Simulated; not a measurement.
# Pb2Sb2O4Br2, r2SCAN: a self-consistent calculation at fixed positions

Program: an electronic-structure code (development build), plane waves with its own PAW datasets. The cell is a known structure type with other elements put in, at an estimated volume. It was generated, and needn't be a real material.

## Input

Lengths are in Å, energies in eV and positions fractional. Keys for the starting density, mixing and convergence are left out.

```yaml
crystal:
  lattice:
    - [5.700934, 0.0, 0.0]
    - [2.850467, -6.229514, 0.0]
    - [0.0, 0.0, -5.543224]
  atoms:
    - { symbol: Pb, position: [0.3812, 0.2376, 0.75] }
    - { symbol: Pb, position: [0.6188, 0.7624, 0.25] }
    - { symbol: Sb, position: [0.0795, 0.841, 0.75] }
    - { symbol: Sb, position: [0.9205, 0.159, 0.25] }
    - { symbol: O, position: [0.2183, 0.0, 0.0] }
    - { symbol: O, position: [0.7817, 0.0, 0.5] }
    - { symbol: O, position: [0.7817, 0.0, 0.0] }
    - { symbol: O, position: [0.2183, 0.0, 0.5] }
    - { symbol: Br, position: [0.7458, 0.5084, 0.75] }
    - { symbol: Br, position: [0.2542, 0.4916, 0.25] }
kpoints:
  mp_grid: { grid: [4, 3, 3], shift: [0.0, 0.5, 0.0] }
magnetization:
  spin_polarized: false
scf:
  occupations: { method: fermi_dirac }
  lower_state_search: "off"
hamiltonian:
  pseudopotentials: { kind: paw }
  xc: r2scan
basis:
  ecutwfc: 500
```

## Result

- Free energy: -44702.9845 eV per cell, -4470.2985 eV per atom (its zero depends on the PAW datasets)
- Energy extrapolated to zero smearing: -44702.9845 eV per cell
- Valence electrons: 96
- k-points at the start of the run: 14
- Spin: not polarised

Electrons near each atom are the smooth valence density's integral over a sphere (radii in Å: Pb 1.40, Sb 1.40, O 0.95, Br 1.40). The spheres may overlap, only waves up to 11 Å⁻¹ are summed, and the values aren't ionic charges.

| Atom | Electrons |
|---|---|
| Pb 1 | 11.76 |
| Pb 2 | 11.76 |
| Sb 3 | 13.15 |
| Sb 4 | 13.15 |
| O 5 | 5.71 |
| O 6 | 5.71 |
| O 7 | 5.71 |
| O 8 | 5.71 |
| Br 9 | 6.11 |
| Br 10 | 6.11 |

Long-wave Fourier components of the smooth valence density, as its integral over the cell times exp(-iG·r), in electrons:

| h k l | d, Å | Re | Im |
|---|---|---|---|
| 0 1 0 | 6.229 | 26.7 | 0.00 |
| 1 0 0 | 5.184 | 9.20 | 0.00 |
| 1 1 0 | 5.184 | 9.20 | 0.00 |
| 0 1 1 | 4.141 | 0.45 | 0.00 |
| 0 1 -1 | 4.141 | -0.45 | 0.00 |
| 1 0 1 | 3.786 | 14.2 | 0.00 |
| 1 0 -1 | 3.786 | -14.2 | 0.00 |
| 1 1 1 | 3.786 | -14.2 | 0.00 |
| 1 1 -1 | 3.786 | 14.2 | 0.00 |
| 1 2 0 | 3.357 | 15.7 | 0.00 |
| 1 -1 0 | 3.357 | 15.7 | 0.00 |
| 0 2 0 | 3.115 | 1.68 | 0.00 |
| 1 2 1 | 2.871 | -33.3 | 0.00 |
| 1 2 -1 | 2.871 | 33.3 | 0.00 |

This state isn't known to be the ground state.
